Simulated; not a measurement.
# F4Mn2, LC-ωPBE: a self-consistent calculation at fixed positions

Program: an electronic-structure code (development build), plane waves with its own PAW datasets. The cell is strained, with displaced atoms. It was generated, and needn't be a real material.

## Input

Lengths are in Å, energies in eV and positions fractional. Keys for the starting density, mixing and convergence are left out.

```yaml
crystal:
  lattice:
    - [4.853545, 0.000715, -0.000607]
    - [0.000715, 4.854299, -0.000347]
    - [-0.000413, -0.000236, 3.30656]
  atoms:
    - { symbol: F, position: [0.262176, 0.316976, 0.988935] }
    - { symbol: F, position: [0.171932, 0.780044, 0.475537] }
    - { symbol: F, position: [0.731793, 0.716899, 0.024528] }
    - { symbol: F, position: [0.803777, 0.190404, 0.514102] }
    - { symbol: Mn, position: [0.985789, 0.990163, 0.940847], spin: 4.5 }
    - { symbol: Mn, position: [0.49471, 0.488004, 0.469333], spin: -4.5 }
kpoints:
  mp_grid: { grid: [2, 2, 3], shift: [0, 0, 0] }
magnetization:
  spin_polarized: true
scf:
  occupations: { method: gaussian, width: 0.0156 }
hamiltonian:
  pseudopotentials: { kind: paw }
  xc: lc_wpbe
basis:
  ecutwfc: 420
```

## Result

The hybrid ran on the mesh above. Its free energy and density were then corrected to a 4×4×5 mesh, by adding the change that a PBE run showed between the two meshes.

- Free energy: -11041.2619 eV per cell, -1840.2103 eV per atom (its zero depends on the PAW datasets)
- Valence electrons: 58
- k-points at the start of the run: 8
- Spin: collinear
- Total spin moment of the cell: about 0.0 μB

Electrons near each atom are the smooth valence density's integral over a sphere (radii in Å: F 0.96, Mn 1.40). The spheres may overlap, only waves up to 11 Å⁻¹ are summed, and the values aren't ionic charges. The spin moments are the program's own, from other spheres that don't overlap.

| Atom | Electrons | Spin moment, μB |
|---|---|---|
| F 1 | 6.75 | -0.03 |
| F 2 | 6.76 | 0.03 |
| F 3 | 6.79 | 0.01 |
| F 4 | 6.78 | 0.04 |
| Mn 5 | 14.62 | 3.89 |
| Mn 6 | 13.89 | -4.24 |

Long-wave Fourier components of the smooth valence density, as its integral over the cell times exp(-iG·r), in electrons:

| h k l | d, Å | Re | Im |
|---|---|---|---|
| 0 1 0 | 4.854 | -0.35 | 0.61 |
| 1 0 0 | 4.854 | 4.01 | 1.06 |
| 1 1 0 | 3.433 | 22.5 | 5.77 |
| 1 -1 0 | 3.432 | 24.3 | 1.42 |
| 0 0 1 | 3.307 | -0.50 | 1.00 |
| 1 0 -1 | 2.733 | 13.8 | -4.54 |
| 0 1 -1 | 2.733 | 10.6 | -4.09 |
| 0 1 1 | 2.733 | 14.5 | 6.80 |
| 1 0 1 | 2.732 | 13.1 | 5.96 |
| 0 2 0 | 2.427 | 2.32 | 2.62 |
| 2 0 0 | 2.427 | 2.05 | 0.87 |
| 1 1 -1 | 2.382 | -17.8 | -2.13 |
| 1 -1 -1 | 2.381 | 17.0 | 0.25 |
| 1 1 1 | 2.381 | -18.8 | 1.16 |

This state isn't known to be the ground state.
